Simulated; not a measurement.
# NaF6Zr, a composed functional: a self-consistent calculation at fixed positions

Program: an electronic-structure code (development build), plane waves with its own PAW datasets. The system is an isolated atom, molecule or cluster in a periodic box.

## Input

Lengths are in Å, energies in eV and positions fractional. Keys for the starting density, mixing and convergence are left out.

```yaml
crystal:
  lattice:
    - [12.827272, 0.0, 0.0]
    - [0.0, 13.215659, 0.0]
    - [0.0, 0.0, 13.049711]
  atoms:
    - { symbol: Na, position: [0.452315691, 0.334863279, 0.337812402], spin: 0.125 }
    - { symbol: F, position: [0.478025565, 0.4496329, 0.468523278], spin: 0.125 }
    - { symbol: Zr, position: [0.493116419, 0.55587577, 0.558912262], spin: 0.125 }
    - { symbol: F, position: [0.499381144, 0.665136721, 0.437852563], spin: 0.125 }
    - { symbol: F, position: [0.34410614, 0.605864588, 0.547696652], spin: 0.125 }
    - { symbol: F, position: [0.65589386, 0.573755847, 0.520003327], spin: 0.125 }
    - { symbol: F, position: [0.524192495, 0.664477704, 0.662187598], spin: 0.125 }
    - { symbol: F, position: [0.586879024, 0.463073157, 0.658843442], spin: 0.125 }
kpoints:
  mp_grid: { grid: [1, 1, 1], shift: [0.0, 0.0, 0.0] }
magnetization:
  spin_polarized: true
scf:
  occupations: { method: gaussian, width: 0.1859 }
hamiltonian:
  pseudopotentials: { kind: paw }
  xc: { exchange: r2scan, correlation: pbesol }
basis:
  ecutwfc: 500
```

## Result

- Free energy: -10563.8300 eV per cell, -1320.4788 eV per atom (its zero depends on the PAW datasets)
- Energy extrapolated to zero smearing: -10563.8110 eV per cell
- Valence electrons: 63
- k-points at the start of the run: 1
- Spin: collinear
- Total spin moment of the cell: about 1.0 μB

Electrons near each atom are the smooth valence density's integral over a sphere (radii in Å: Na 1.40, F 0.96, Zr 1.40). The spheres may overlap, only waves up to 11 Å⁻¹ are summed, and the values aren't ionic charges. The spin moments are the program's own, from other spheres that don't overlap.

| Atom | Electrons | Spin moment, μB |
|---|---|---|
| Na 1 | 8.05 | 0.00 |
| F 2 | 6.86 | 0.00 |
| Zr 3 | 10.39 | -0.01 |
| F 4 | 6.62 | 0.28 |
| F 5 | 6.72 | 0.05 |
| F 6 | 6.56 | 0.42 |
| F 7 | 6.73 | 0.05 |
| F 8 | 6.65 | 0.21 |

Long-wave Fourier components of the smooth valence density, as its integral over the cell times exp(-iG·r), in electrons:

| h k l | d, Å | Re | Im |
|---|---|---|---|
| 0 1 0 | 13.216 | -47.3 | 12.9 |
| 0 0 1 | 13.050 | -49.5 | 8.07 |
| 1 0 0 | 12.827 | -53.8 | 0.94 |
| 0 1 1 | 9.286 | 27.5 | -21.3 |
| 0 1 -1 | 9.286 | 48.9 | -4.15 |
| 1 1 0 | 9.204 | 38.6 | -11.9 |
| 1 -1 0 | 9.204 | 40.9 | 7.53 |
| 1 0 1 | 9.148 | 36.4 | -5.92 |
| 1 0 -1 | 9.148 | 46.5 | 5.78 |
| 1 1 1 | 7.522 | -17.8 | 19.6 |
| 1 1 -1 | 7.522 | -44.7 | 1.45 |
| 1 -1 1 | 7.522 | -37.7 | -4.38 |
| 1 -1 -1 | 7.522 | -26.0 | -12.6 |
| 0 2 0 | 6.608 | 14.2 | -16.3 |

This state isn't known to be the ground state.
